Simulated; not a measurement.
# O4F4Sb4, PBE: a self-consistent calculation at fixed positions

Program: an electronic-structure code (development build), plane waves with its own PAW datasets. The cell is strained, with displaced atoms. It was generated, and needn't be a real material.

## Input

Lengths are in Å, energies in eV and positions fractional. Keys for the starting density, mixing and convergence are left out.

```yaml
crystal:
  lattice:
    - [9.010455, -0.326153, -0.012237]
    - [-0.150671, 4.217283, -0.012379]
    - [-0.007562, -0.016559, 5.523348]
  atoms:
    - { symbol: O, position: [0.068132, 0.761175, 0.117806] }
    - { symbol: O, position: [0.459559, 0.253713, 0.590069] }
    - { symbol: O, position: [0.555028, 0.761813, 0.397591] }
    - { symbol: O, position: [0.952149, 0.247692, 0.913864] }
    - { symbol: F, position: [0.244636, 0.220494, 0.069004] }
    - { symbol: F, position: [0.219399, 0.728562, 0.543265] }
    - { symbol: F, position: [0.766856, 0.274286, 0.458547] }
    - { symbol: F, position: [0.755853, 0.737284, 0.937061] }
    - { symbol: Sb, position: [0.078456, 0.254025, 0.22868] }
    - { symbol: Sb, position: [0.432966, 0.761377, 0.720197] }
    - { symbol: Sb, position: [0.583299, 0.275325, 0.29371] }
    - { symbol: Sb, position: [0.925595, 0.794083, 0.774606] }
kpoints:
  mp_grid: { grid: [2, 4, 3], shift: [0.5, 0.0, 0.5] }
magnetization:
  spin_polarized: false
scf:
  occupations: { method: fermi_dirac }
  lower_state_search: "off"
hamiltonian:
  pseudopotentials: { kind: paw }
  xc: pbe
basis:
  ecutwfc: 420
```

## Result

- Free energy: -31439.2510 eV per cell, -2619.9376 eV per atom (its zero depends on the PAW datasets)
- Energy extrapolated to zero smearing: -31439.2510 eV per cell
- Valence electrons: 112
- k-points at the start of the run: 12
- Spin: not polarised

Electrons near each atom are the smooth valence density's integral over a sphere (radii in Å: O 0.95, F 0.96, Sb 1.40). The spheres may overlap, only waves up to 11 Å⁻¹ are summed, and the values aren't ionic charges.

| Atom | Electrons |
|---|---|
| O 1 | 5.63 |
| O 2 | 5.71 |
| O 3 | 5.68 |
| O 4 | 5.69 |
| F 5 | 6.84 |
| F 6 | 6.64 |
| F 7 | 6.74 |
| F 8 | 6.82 |
| Sb 9 | 13.62 |
| Sb 10 | 12.91 |
| Sb 11 | 13.37 |
| Sb 12 | 13.44 |

Long-wave Fourier components of the smooth valence density, as its integral over the cell times exp(-iG·r), in electrons:

| h k l | d, Å | Re | Im |
|---|---|---|---|
| 1 0 0 | 8.993 | 2.36 | 0.79 |
| 0 0 1 | 5.523 | -3.00 | -1.28 |
| 1 0 -1 | 4.713 | 25.2 | -0.33 |
| 1 0 1 | 4.700 | 19.8 | -2.03 |
| 2 0 0 | 4.497 | 18.2 | -4.57 |
| 0 1 0 | 4.209 | 1.30 | -0.24 |
| 1 -1 0 | 3.922 | 2.50 | -1.10 |
| 1 1 0 | 3.711 | 3.36 | -1.71 |
| 2 0 -1 | 3.492 | 35.9 | -0.03 |
| 2 0 1 | 3.482 | -39.1 | 4.31 |
| 0 1 -1 | 3.358 | 36.1 | -3.09 |
| 0 1 1 | 3.338 | -30.2 | 4.47 |
| 1 -1 1 | 3.204 | 18.0 | 1.88 |
| 1 -1 -1 | 3.191 | 21.3 | -0.24 |

This state isn't known to be the ground state.
